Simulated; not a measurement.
# Bi4Fe4O12, PBE +U: a self-consistent calculation at fixed positions

Program: an electronic-structure code (development build), plane waves with its own PAW datasets. The cell is a known structure type with other elements put in, at an estimated volume. It was generated, and needn't be a real material.

## Input

Lengths are in Å, energies in eV and positions fractional. Keys for the starting density, mixing and convergence are left out.

```yaml
crystal:
  lattice:
    - [0.0, 11.02210427, 0.0]
    - [2.76492502, -2.75552657, 3.89157482]
    - [2.78720242, 2.75552657, -3.89157482]
  atoms:
    - { symbol: Bi, position: [0.0, 0.0, 0.0] }
    - { symbol: Bi, position: [0.5, 0.0, 0.0] }
    - { symbol: Bi, position: [0.25, 0.5, 0.5] }
    - { symbol: Bi, position: [0.75, 0.5, 0.5] }
    - { symbol: Fe, position: [0.12435, 0.7516, 0.2542], spin: 4.0 }
    - { symbol: Fe, position: [0.62435, 0.7516, 0.2542], spin: 4.0 }
    - { symbol: Fe, position: [0.37565, 0.2484, 0.7458], spin: -4.0 }
    - { symbol: Fe, position: [0.87565, 0.2484, 0.7458], spin: -4.0 }
    - { symbol: O, position: [0.11235, 0.2284, 0.2938] }
    - { symbol: O, position: [0.61235, 0.2284, 0.2938] }
    - { symbol: O, position: [0.14505, 0.7716, 0.7062] }
    - { symbol: O, position: [0.64505, 0.7716, 0.7062] }
    - { symbol: O, position: [0.38765, 0.7716, 0.7062] }
    - { symbol: O, position: [0.88765, 0.7716, 0.7062] }
    - { symbol: O, position: [0.35495, 0.2284, 0.2938] }
    - { symbol: O, position: [0.85495, 0.2284, 0.2938] }
    - { symbol: O, position: [0.1302, 0.321, 0.8002] }
    - { symbol: O, position: [0.6302, 0.321, 0.8002] }
    - { symbol: O, position: [0.3698, 0.679, 0.1998] }
    - { symbol: O, position: [0.8698, 0.679, 0.1998] }
kpoints:
  mp_grid: { grid: [2, 4, 4], shift: [0.5, 0.5, 0.5] }
magnetization:
  spin_polarized: true
scf:
  occupations: { method: gaussian, width: 0.0491 }
hamiltonian:
  pseudopotentials: { kind: paw }
  xc: pbe
  hubbard:
    projectors: all-electron-ortho-atomic
    sites: [{ species: Fe, l: d, u: 2.05, j: 0.43 }]
basis:
  ecutwfc: 420
```

## Result

- Free energy: -74283.4353 eV per cell, -3714.1718 eV per atom (its zero depends on the PAW datasets)
- Energy extrapolated to zero smearing: -74283.4293 eV per cell
- Valence electrons: 196
- k-points at the start of the run: 16
- Spin: collinear
- Total spin moment of the cell: about 0.0 μB

Electrons near each atom are the smooth valence density's integral over a sphere (radii in Å: Bi 1.40, Fe 1.40, O 0.95). The spheres may overlap, only waves up to 11 Å⁻¹ are summed, and the values aren't ionic charges. The spin moments are the program's own, from other spheres that don't overlap.

| Atom | Electrons | Spin moment, μB |
|---|---|---|
| Bi 1 | 13.46 | 0.00 |
| Bi 2 | 13.46 | 0.00 |
| Bi 3 | 14.54 | 0.00 |
| Bi 4 | 14.54 | 0.00 |
| Fe 5 | 14.79 | 3.13 |
| Fe 6 | 14.79 | 3.13 |
| Fe 7 | 14.79 | -3.13 |
| Fe 8 | 14.79 | -3.13 |
| O 9 | 5.84 | 0.00 |
| O 10 | 5.84 | 0.00 |
| O 11 | 5.84 | 0.00 |
| O 12 | 5.84 | 0.00 |
| O 13 | 5.84 | 0.00 |
| O 14 | 5.84 | 0.00 |
| O 15 | 5.84 | 0.00 |
| O 16 | 5.84 | 0.00 |
| O 17 | 5.83 | 0.00 |
| O 18 | 5.83 | 0.00 |
| O 19 | 5.83 | 0.00 |
| O 20 | 5.83 | 0.00 |

Long-wave Fourier components of the smooth valence density, as its integral over the cell times exp(-iG·r), in electrons:

| h k l | d, Å | Re | Im |
|---|---|---|---|
| 0 0 1 | 4.526 | -6.43 | 0.00 |
| 0 1 0 | 4.514 | -2.79 | 0.00 |
| 2 -1 1 | 4.498 | -2.85 | 0.00 |
| 2 0 0 | 4.498 | -2.85 | 0.00 |
| 2 -1 0 | 3.911 | 7.00 | 0.00 |
| 2 0 1 | 3.911 | 7.00 | 0.00 |
| 0 1 -1 | 3.892 | 5.19 | 0.00 |
| 0 1 1 | 2.776 | 50.9 | 0.00 |
| 2 -1 2 | 2.761 | 56.0 | 0.00 |
| 2 0 -1 | 2.761 | 56.0 | 0.00 |
| 2 -2 1 | 2.756 | 56.3 | 0.00 |
| 2 1 0 | 2.756 | 56.3 | 0.00 |
| 4 -1 1 | 2.756 | 55.0 | 0.00 |
| 2 0 2 | 2.364 | 12.7 | 0.00 |

This state isn't known to be the ground state.
